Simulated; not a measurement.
# SnHgK2Se4, a composed functional: a self-consistent calculation at fixed positions

Program: an electronic-structure code (development build), plane waves with its own PAW datasets. The cell matches entry 1535475 of the Crystallography Open Database, at 1.032 times its volume per atom.

## Input

Lengths are in Å, energies in eV and positions fractional. Keys for the starting density, mixing and convergence are left out.

```yaml
crystal:
  lattice:
    - [-4.075989, 4.075989, 3.510975]
    - [4.075989, -4.075989, 3.510975]
    - [4.075989, 4.075989, -3.510975]
  atoms:
    - { symbol: Sn, position: [0.5, 0.5, 0.0] }
    - { symbol: Hg, position: [0.0, 0.0, 0.0] }
    - { symbol: K, position: [0.5, 0.0, 0.5] }
    - { symbol: K, position: [0.0, 0.5, 0.5] }
    - { symbol: Se, position: [0.5641, 0.5641, 0.6556] }
    - { symbol: Se, position: [0.4359, 0.0915, 0.0] }
    - { symbol: Se, position: [0.9085, 0.9085, 0.3444] }
    - { symbol: Se, position: [0.0915, 0.4359, 0.0] }
kpoints:
  mp_grid: { grid: [4, 4, 3], shift: [0.0, 0.0, 0.5] }
magnetization:
  spin_polarized: false
scf:
  occupations: { method: fermi_dirac }
  lower_state_search: "off"
hamiltonian:
  pseudopotentials: { kind: paw }
  xc: { exchange: r2scan, correlation: pbesol }
total_charge: -1
basis:
  ecutwfc: 500
```

## Result

- Free energy: -44916.8758 eV per cell, -5614.6095 eV per atom (its zero depends on the PAW datasets)
- Energy extrapolated to zero smearing: -44916.8200 eV per cell
- Valence electrons: 117
- k-points at the start of the run: 17
- Spin: not polarised

Electrons near each atom are the smooth valence density's integral over a sphere (radii in Å: Sn 1.40, Hg 1.40, K 1.40, Se 1.40). The spheres may overlap, only waves up to 11 Å⁻¹ are summed, and the values aren't ionic charges.

| Atom | Electrons |
|---|---|
| Sn 1 | 12.32 |
| Hg 2 | 18.61 |
| K 3 | 7.85 |
| K 4 | 7.85 |
| Se 5 | 15.12 |
| Se 6 | 15.12 |
| Se 7 | 15.12 |
| Se 8 | 15.12 |

Long-wave Fourier components of the smooth valence density, as its integral over the cell times exp(-iG·r), in electrons:

| h k l | d, Å | Re | Im |
|---|---|---|---|
| 0 0 1 | 5.764 | 27.0 | 0.00 |
| 1 -1 0 | 5.764 | 27.0 | 0.00 |
| 0 1 0 | 5.320 | 3.37 | 0.00 |
| 0 1 -1 | 5.320 | 3.37 | 0.00 |
| 1 0 0 | 5.320 | 3.37 | 0.00 |
| 1 0 -1 | 5.320 | 3.37 | 0.00 |
| 1 -1 -1 | 4.076 | 8.88 | 0.00 |
| 1 -1 1 | 4.076 | 8.88 | 0.00 |
| 1 1 -1 | 3.511 | -12.9 | 0.00 |
| 0 1 1 | 3.236 | 5.71 | -33.5 |
| 1 -2 0 | 3.236 | 5.71 | -33.5 |
| 2 -1 -1 | 3.236 | 5.71 | 33.5 |
| 0 1 -2 | 3.236 | 5.71 | -33.5 |
| 1 0 1 | 3.236 | 5.71 | -33.5 |

This state isn't known to be the ground state.
